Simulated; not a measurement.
# S2Ag4, PBE: a self-consistent calculation at fixed positions

Program: an electronic-structure code (development build), plane waves with its own PAW datasets. The cell is a known structure type with other elements put in, at an estimated volume. It was generated, and needn't be a real material.

## Input

Lengths are in Å, energies in eV and positions fractional. Keys for the starting density, mixing and convergence are left out.

```yaml
crystal:
  lattice:
    - [5.13679, 0.0, 0.0]
    - [0.0, 5.13679, 0.0]
    - [0.0, 0.0, 5.13679]
  atoms:
    - { symbol: S, position: [0.0, 0.0, 0.0] }
    - { symbol: S, position: [0.5, 0.5, 0.5] }
    - { symbol: Ag, position: [0.25, 0.25, 0.25] }
    - { symbol: Ag, position: [0.25, 0.75, 0.75] }
    - { symbol: Ag, position: [0.75, 0.75, 0.25] }
    - { symbol: Ag, position: [0.75, 0.25, 0.75] }
kpoints:
  mp_grid: { grid: [4, 4, 4], shift: [0.0, 0.0, 0.0] }
magnetization:
  spin_polarized: false
scf:
  occupations: { method: gaussian, width: 0.2346 }
  lower_state_search: "off"
hamiltonian:
  pseudopotentials: { kind: paw }
  xc: pbe
basis:
  ecutwfc: 420
```

## Result

- Free energy: -32165.9122 eV per cell, -5360.9854 eV per atom (its zero depends on the PAW datasets)
- Energy extrapolated to zero smearing: -32165.9122 eV per cell
- Valence electrons: 88
- k-points at the start of the run: 10
- Spin: not polarised

Electrons near each atom are the smooth valence density's integral over a sphere (radii in Å: S 1.32, Ag 1.40). The spheres may overlap, only waves up to 11 Å⁻¹ are summed, and the values aren't ionic charges.

| Atom | Electrons |
|---|---|
| S 1 | 5.90 |
| S 2 | 5.90 |
| Ag 3 | 18.30 |
| Ag 4 | 18.30 |
| Ag 5 | 18.30 |
| Ag 6 | 18.30 |

Long-wave Fourier components of the smooth valence density, as the integral over the cell of the density times exp(-iG·r), in electrons:

| h k l | d, Å | Re | Im |
|---|---|---|---|
| 0 1 1 | 3.632 | 6.85 | 0.00 |
| 0 1 -1 | 3.632 | 6.85 | 0.00 |
| 1 0 1 | 3.632 | 6.85 | 0.00 |
| 1 0 -1 | 3.632 | 6.85 | 0.00 |
| 1 1 0 | 3.632 | 6.85 | 0.00 |
| 1 -1 0 | 3.632 | 6.85 | 0.00 |
| 1 1 1 | 2.966 | 0.00 | 50.1 |
| 1 1 -1 | 2.966 | 0.00 | -50.1 |
| 1 -1 1 | 2.966 | 0.00 | -50.1 |
| 1 -1 -1 | 2.966 | 0.00 | 50.1 |
| 0 0 2 | 2.568 | -40.7 | 0.00 |
| 0 2 0 | 2.568 | -40.7 | 0.00 |
| 2 0 0 | 2.568 | -40.7 | 0.00 |
| 1 1 2 | 2.097 | 1.98 | 0.00 |

This state isn't known to be the ground state.
